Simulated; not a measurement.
# Pt7Sb4Sm3, r2SCAN: a self-consistent calculation at fixed positions

Program: an electronic-structure code (development build), plane waves with its own PAW datasets. The cell matches entry 1532205 of the Crystallography Open Database, at 1.016 times its volume per atom.

## Input

Lengths are in Å, energies in eV and positions fractional. Keys for the starting density, mixing and convergence are left out.

```yaml
crystal:
  lattice:
    - [0.0, 4.293908, 0.0]
    - [8.241469, -2.146954, 0.0]
    - [-1.747141, 2.146954, -8.088875]
  atoms:
    - { symbol: Pt, position: [0.01438, 0.70719, 0.67843] }
    - { symbol: Pt, position: [0.98562, 0.29281, 0.32157] }
    - { symbol: Sb, position: [0.17082, 0.31664, 0.975] }
    - { symbol: Sb, position: [0.82918, 0.68336, 0.025] }
    - { symbol: Pt, position: [0.37646, 0.59916, 0.84624] }
    - { symbol: Pt, position: [0.62354, 0.40084, 0.15376] }
    - { symbol: Sm, position: [0.17458, 0.66246, 0.3133] }
    - { symbol: Sm, position: [0.82542, 0.33754, 0.6867] }
    - { symbol: Pt, position: [0.5, 0.5, 0.5] }
    - { symbol: Sm, position: [0.5, 0.0, 0.0] }
    - { symbol: Sb, position: [0.36204, 0.13328, 0.4092] }
    - { symbol: Sb, position: [0.63796, 0.86672, 0.5908] }
    - { symbol: Pt, position: [0.16957, 0.06637, 0.72723] }
    - { symbol: Pt, position: [0.83043, 0.93363, 0.27277] }
kpoints:
  mp_grid: { grid: [5, 3, 3], shift: [0.0, 0.5, 0.0] }
magnetization:
  spin_polarized: false
scf:
  occupations: { method: fermi_dirac }
  lower_state_search: standard
hamiltonian:
  pseudopotentials: { kind: paw }
  xc: r2scan
basis:
  ecutwfc: 500
```

## Result

- Free energy: -138526.5054 eV per cell, -9894.7504 eV per atom (its zero depends on the PAW datasets)
- Energy extrapolated to zero smearing: -138526.1921 eV per cell
- Valence electrons: 234
- k-points at the start of the run: 23
- Spin: not polarised

Electrons near each atom are the smooth valence density's integral over a sphere (radii in Å: Pt 1.40, Sb 1.40, Sm 1.40). The spheres may overlap, only waves up to 11 Å⁻¹ are summed, and the values aren't ionic charges.

| Atom | Electrons |
|---|---|
| Pt 1 | 17.09 |
| Pt 2 | 17.09 |
| Sb 3 | 13.35 |
| Sb 4 | 13.35 |
| Pt 5 | 17.18 |
| Pt 6 | 17.18 |
| Sm 7 | 13.73 |
| Sm 8 | 13.73 |
| Pt 9 | 16.99 |
| Sm 10 | 13.64 |
| Sb 11 | 13.23 |
| Sb 12 | 13.23 |
| Pt 13 | 17.13 |
| Pt 14 | 17.13 |

Long-wave Fourier components of the smooth valence density, as its integral over the cell times exp(-iG·r), in electrons:

| h k l | d, Å | Re | Im |
|---|---|---|---|
| 0 0 1 | 8.089 | -9.80 | 0.00 |
| 0 1 0 | 8.056 | -15.7 | 0.00 |
| 0 1 -1 | 6.426 | 10.4 | 0.00 |
| 0 1 1 | 5.187 | -20.2 | 0.00 |
| 1 0 0 | 4.073 | 2.67 | 0.00 |
| 1 -1 1 | 4.073 | 2.66 | 0.00 |
| 0 0 2 | 4.044 | -13.6 | 0.00 |
| 0 2 0 | 4.028 | 1.38 | 0.00 |
| 1 0 1 | 3.967 | 13.5 | 0.00 |
| 1 -1 0 | 3.967 | 13.5 | 0.00 |
| 0 1 -2 | 3.966 | -18.3 | 0.00 |
| 0 2 -1 | 3.954 | -19.8 | 0.00 |
| 1 0 -1 | 3.378 | -18.9 | 0.00 |
| 1 -1 2 | 3.378 | -18.9 | 0.00 |

This state isn't known to be the ground state.
